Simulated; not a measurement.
# PdI2Cs2Br4, a composed functional: a self-consistent calculation at fixed positions

Program: an electronic-structure code (development build), plane waves with its own PAW datasets. The cell is disordered. It was generated, and needn't be a real material.

## Input

Lengths are in Å, energies in eV and positions fractional. Keys for the starting density, mixing and convergence are left out.

```yaml
crystal:
  lattice:
    - [7.135754, -0.52133, 1.103843]
    - [1.287371, 7.678411, 0.680515]
    - [-0.05881, -0.241711, 6.06944]
  atoms:
    - { symbol: Pd, position: [0.851519, 0.208941, 0.355893] }
    - { symbol: I, position: [0.94646, 0.854269, 0.116331] }
    - { symbol: I, position: [0.448817, 0.279542, 0.24836] }
    - { symbol: Cs, position: [0.152274, 0.231928, 0.802526] }
    - { symbol: Cs, position: [0.639145, 0.838213, 0.670914] }
    - { symbol: Br, position: [0.075569, 0.506563, 0.281603] }
    - { symbol: Br, position: [0.376326, 0.714011, 0.248813] }
    - { symbol: Br, position: [0.618599, 0.376303, 0.74251] }
    - { symbol: Br, position: [0.72896, 0.526972, 0.113087] }
kpoints:
  mp_grid: { grid: [3, 3, 3], shift: [0.0, 0.0, 0.0] }
magnetization:
  spin_polarized: false
scf:
  occupations: { method: fermi_dirac }
  lower_state_search: "off"
hamiltonian:
  pseudopotentials: { kind: paw }
  xc: { exchange: rpw86, correlation: pbe }
basis:
  ecutwfc: 420
```

## Result

- Free energy: -44874.0624 eV per cell, -4986.0069 eV per atom (its zero depends on the PAW datasets)
- Energy extrapolated to zero smearing: -44873.9372 eV per cell
- Valence electrons: 98
- k-points at the start of the run: 14
- Spin: not polarised

Electrons near each atom are the smooth valence density's integral over a sphere (radii in Å: Pd 1.40, I 1.40, Cs 1.40, Br 1.40). The spheres may overlap, only waves up to 11 Å⁻¹ are summed, and the values aren't ionic charges.

| Atom | Electrons |
|---|---|
| Pd 1 | 16.92 |
| I 2 | 15.04 |
| I 3 | 15.01 |
| Cs 4 | 6.67 |
| Cs 5 | 6.66 |
| Br 6 | 5.97 |
| Br 7 | 6.00 |
| Br 8 | 6.01 |
| Br 9 | 5.99 |

Long-wave Fourier components of the smooth valence density, as its integral over the cell times exp(-iG·r), in electrons:

| h k l | d, Å | Re | Im |
|---|---|---|---|
| 0 1 0 | 7.768 | -2.32 | -17.2 |
| 1 0 0 | 7.127 | 5.06 | 16.2 |
| 0 0 1 | 6.007 | 3.09 | -34.3 |
| 1 1 0 | 5.532 | 11.5 | 11.4 |
| 1 -1 0 | 5.010 | 10.1 | -2.88 |
| 1 0 1 | 4.952 | 8.33 | -10.6 |
| 0 1 1 | 4.826 | -7.18 | 16.1 |
| 0 1 -1 | 4.681 | 7.51 | 11.1 |
| 1 1 1 | 4.368 | 13.5 | -6.81 |
| 1 0 -1 | 4.302 | 2.26 | 2.81 |
| 1 -1 1 | 4.007 | 9.70 | -11.9 |
| 0 2 0 | 3.884 | -28.6 | 13.1 |
| 1 1 -1 | 3.825 | -19.4 | 21.2 |
| 1 -1 -1 | 3.705 | 20.0 | -19.4 |

This state isn't known to be the ground state.
